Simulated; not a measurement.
# Bi4In4, PBE: a self-consistent calculation at fixed positions

Program: an electronic-structure code (development build), plane waves with its own PAW datasets. The cell is a known structure type with other elements put in, then strained and with its atoms displaced. It was generated, and needn't be a real material.

## Input

Lengths are in Å, energies in eV and positions fractional. Keys for the starting density, mixing and convergence are left out.

```yaml
crystal:
  lattice:
    - [5.617571, -0.058471, 0.079318]
    - [-0.047674, 4.64533, -0.096606]
    - [0.120247, -0.179625, 8.686196]
  atoms:
    - { symbol: Bi, position: [0.245958, 0.458232, 0.165668] }
    - { symbol: Bi, position: [0.713631, 0.55954, 0.841315] }
    - { symbol: In, position: [0.290137, 0.973214, 0.396394] }
    - { symbol: In, position: [0.747731, 0.003542, 0.559542] }
    - { symbol: Bi, position: [0.331189, 0.024567, 0.796308] }
    - { symbol: Bi, position: [0.736406, 0.062289, 0.222418] }
    - { symbol: In, position: [0.977988, 0.510275, 0.512] }
    - { symbol: In, position: [0.518238, 0.512869, 0.50211] }
kpoints:
  mp_grid: { grid: [3, 4, 2], shift: [0.5, 0.5, 0.5] }
magnetization:
  spin_polarized: false
scf:
  occupations: { method: fermi_dirac }
  lower_state_search: "off"
hamiltonian:
  pseudopotentials: { kind: paw }
  xc: pbe
basis:
  ecutwfc: 420
```

## Result

- Free energy: -71972.9481 eV per cell, -8996.6185 eV per atom (its zero depends on the PAW datasets)
- Energy extrapolated to zero smearing: -71972.8777 eV per cell
- Valence electrons: 112
- k-points at the start of the run: 12
- Spin: not polarised

Electrons near each atom are the smooth valence density's integral over a sphere (radii in Å: Bi 1.40, In 1.40). The spheres may overlap, only waves up to 11 Å⁻¹ are summed, and the values aren't ionic charges.

| Atom | Electrons |
|---|---|
| Bi 1 | 12.76 |
| Bi 2 | 12.77 |
| In 3 | 11.64 |
| In 4 | 11.79 |
| Bi 5 | 12.74 |
| Bi 6 | 12.79 |
| In 7 | 11.71 |
| In 8 | 11.80 |

Long-wave Fourier components of the smooth valence density, as its integral over the cell times exp(-iG·r), in electrons:

| h k l | d, Å | Re | Im |
|---|---|---|---|
| 0 0 1 | 8.678 | -24.0 | -2.52 |
| 1 0 0 | 5.615 | -12.3 | 4.28 |
| 1 0 1 | 4.774 | -9.06 | -9.44 |
| 1 0 -1 | 4.657 | 7.39 | -0.20 |
| 0 1 0 | 4.642 | 0.07 | -1.85 |
| 0 0 2 | 4.339 | 0.49 | 3.67 |
| 0 1 -1 | 4.165 | 3.81 | -0.78 |
| 0 1 1 | 4.025 | -9.79 | -4.96 |
| 1 -1 0 | 3.613 | -3.75 | -0.35 |
| 1 1 0 | 3.543 | -7.68 | -1.03 |
| 1 0 2 | 3.480 | 9.79 | -2.18 |
| 1 -1 1 | 3.396 | 26.8 | 4.55 |
| 1 0 -2 | 3.389 | -0.96 | 12.1 |
| 1 1 -1 | 3.297 | -23.5 | 6.75 |

This state isn't known to be the ground state.
